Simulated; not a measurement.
# Cl4Rb2Mn, RPBE with spin-orbit coupling: a self-consistent calculation at fixed positions

Program: an electronic-structure code (development build), plane waves with its own PAW datasets. The cell matches entry 2106322 of the Crystallography Open Database, at 1.022 times its volume per atom.

## Input

Lengths are in Å, energies in eV and positions fractional. Keys for the starting density, mixing and convergence are left out.

```yaml
crystal:
  lattice:
    - [0.0, 5.087, 0.0]
    - [5.087, 0.0, 0.0]
    - [2.5435, 2.5435, -8.129127]
  atoms:
    - { symbol: Cl, position: [0.1546, 0.1546, 0.6908] }
    - { symbol: Cl, position: [0.8454, 0.8454, 0.3092] }
    - { symbol: Rb, position: [0.3551, 0.3551, 0.2898] }
    - { symbol: Rb, position: [0.6449, 0.6449, 0.7102] }
    - { symbol: Cl, position: [0.5, 0.0, 0.0] }
    - { symbol: Cl, position: [0.0, 0.5, 0.0] }
    - { symbol: Mn, position: [0.0, 0.0, 0.0], spin: 4.5, spin_axis: [0.28613, 0.28613, -0.91447] }
kpoints:
  mp_grid: { grid: [4, 4, 3], shift: [0.5, 0.5, 0.5] }
magnetization:
  noncollinear: true
  spin_orbit: true
scf:
  occupations: { method: cold, width: 0.0294 }
hamiltonian:
  pseudopotentials: { kind: paw_fr }
  xc: rpbe
basis:
  ecutwfc: 420
```

## Result

- Free energy: -14797.3686 eV per cell, -2113.9098 eV per atom (its zero depends on the PAW datasets)
- Energy extrapolated to zero smearing: -14797.3686 eV per cell
- Valence electrons: 61
- k-points at the start of the run: 16
- Spin: spinor wavefunctions
- Total spin moment of the cell: about (1.4, 1.4, -4.6) μB

Electrons near each atom are the smooth valence density's integral over a sphere (radii in Å: Cl 1.28, Rb 1.40, Mn 1.40). The spheres may overlap, only waves up to 11 Å⁻¹ are summed, and the values aren't ionic charges. The spin moments are the program's own, under a smooth weight round each atom that overlaps its neighbours', so an atom can show some of a neighbour's spin and they needn't add up to the total.

| Atom | Electrons | Spin moment (x, y, z), μB |
|---|---|---|
| Cl 1 | 6.25 | 0.02, 0.02, -0.05 |
| Cl 2 | 6.25 | 0.02, 0.02, -0.05 |
| Rb 3 | 7.45 | 0.00, 0.00, 0.00 |
| Rb 4 | 7.45 | 0.00, 0.00, 0.00 |
| Cl 5 | 6.29 | 0.03, 0.03, -0.09 |
| Cl 6 | 6.29 | 0.03, 0.03, -0.09 |
| Mn 7 | 13.87 | 1.20, 1.20, -3.84 |

Long-wave Fourier components of the smooth valence density, as its integral over the cell times exp(-iG·r), in electrons:

| h k l | d, Å | Re | Im |
|---|---|---|---|
| 0 0 1 | 8.129 | 18.3 | 0.00 |
| 0 1 0 | 4.855 | 11.0 | 0.00 |
| 0 1 1 | 4.855 | 11.0 | 0.00 |
| 1 0 0 | 4.855 | 11.0 | 0.00 |
| 1 0 1 | 4.855 | 11.0 | 0.00 |
| 0 0 2 | 4.065 | 4.37 | 0.00 |
| 0 1 2 | 3.709 | 12.1 | 0.00 |
| 0 1 -1 | 3.709 | 12.1 | 0.00 |
| 1 0 2 | 3.709 | 12.1 | 0.00 |
| 1 0 -1 | 3.709 | 12.1 | 0.00 |
| 1 1 1 | 3.597 | 21.5 | 0.00 |
| 1 -1 0 | 3.597 | 21.5 | 0.00 |
| 1 1 0 | 3.289 | -2.49 | 0.00 |
| 1 1 2 | 3.289 | -2.49 | 0.00 |

This state isn't known to be the ground state.
